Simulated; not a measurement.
# KH2Cl3, PBE0: a self-consistent calculation at fixed positions

Program: an electronic-structure code (development build), plane waves with its own PAW datasets. The system is an isolated atom, molecule or cluster in a periodic box.

## Input

Lengths are in Å, energies in eV and positions fractional. Keys for the starting density, mixing and convergence are left out.

```yaml
crystal:
  lattice:
    - [13.474096, 0.0, 0.0]
    - [0.0, 13.450883, 0.0]
    - [0.0, 0.0, 14.018262]
  atoms:
    - { symbol: K, position: [0.506819475, 0.503745005, 0.470315888] }
    - { symbol: H, position: [0.40766295, 0.572068277, 0.342701008] }
    - { symbol: H, position: [0.60357089, 0.366894067, 0.445564857] }
    - { symbol: Cl, position: [0.473227731, 0.57071489, 0.657298992] }
    - { symbol: Cl, position: [0.356541348, 0.357156668, 0.498444477] }
    - { symbol: Cl, position: [0.643458652, 0.642843332, 0.440661204] }
kpoints:
  mp_grid: { grid: [1, 1, 1], shift: [0, 0, 0] }
magnetization:
  spin_polarized: false
scf:
  occupations: { method: methfessel_paxton, width: 0.1211 }
hamiltonian:
  pseudopotentials: { kind: paw }
  xc: pbe0
basis:
  ecutwfc: 420
```

## Result

- Free energy: -4803.3839 eV per cell, -800.5640 eV per atom (its zero depends on the PAW datasets)
- Valence electrons: 32
- k-points at the start of the run: 1
- Spin: not polarised

Electrons near each atom are the smooth valence density's integral over a sphere (radii in Å: K 1.40, H 0.66, Cl 1.28). The spheres may overlap, only waves up to 11 Å⁻¹ are summed, and the values aren't ionic charges.

| Atom | Electrons |
|---|---|
| K 1 | 7.94 |
| H 2 | 0.38 |
| H 3 | 0.39 |
| Cl 4 | 5.97 |
| Cl 5 | 5.97 |
| Cl 6 | 6.01 |

Long-wave Fourier components of the smooth valence density, as its integral over the cell times exp(-iG·r), in electrons:

| h k l | d, Å | Re | Im |
|---|---|---|---|
| 0 0 1 | 14.018 | -26.8 | 0.62 |
| 1 0 0 | 13.474 | -25.2 | -0.75 |
| 0 1 0 | 13.451 | -24.6 | 2.91 |
| 1 0 1 | 9.714 | 23.3 | -1.21 |
| 1 0 -1 | 9.714 | 18.0 | 2.06 |
| 0 1 1 | 9.706 | 19.9 | -2.19 |
| 0 1 -1 | 9.706 | 20.7 | 0.12 |
| 1 1 0 | 9.519 | 13.1 | -2.10 |
| 1 -1 0 | 9.519 | 27.4 | 3.54 |
| 1 1 1 | 7.875 | -10.2 | 4.19 |
| 1 1 -1 | 7.875 | -8.76 | -2.53 |
| 1 -1 1 | 7.875 | -26.2 | -1.37 |
| 1 -1 -1 | 7.875 | -20.6 | -1.63 |
| 0 0 2 | 7.009 | 15.9 | 2.71 |

This state isn't known to be the ground state.
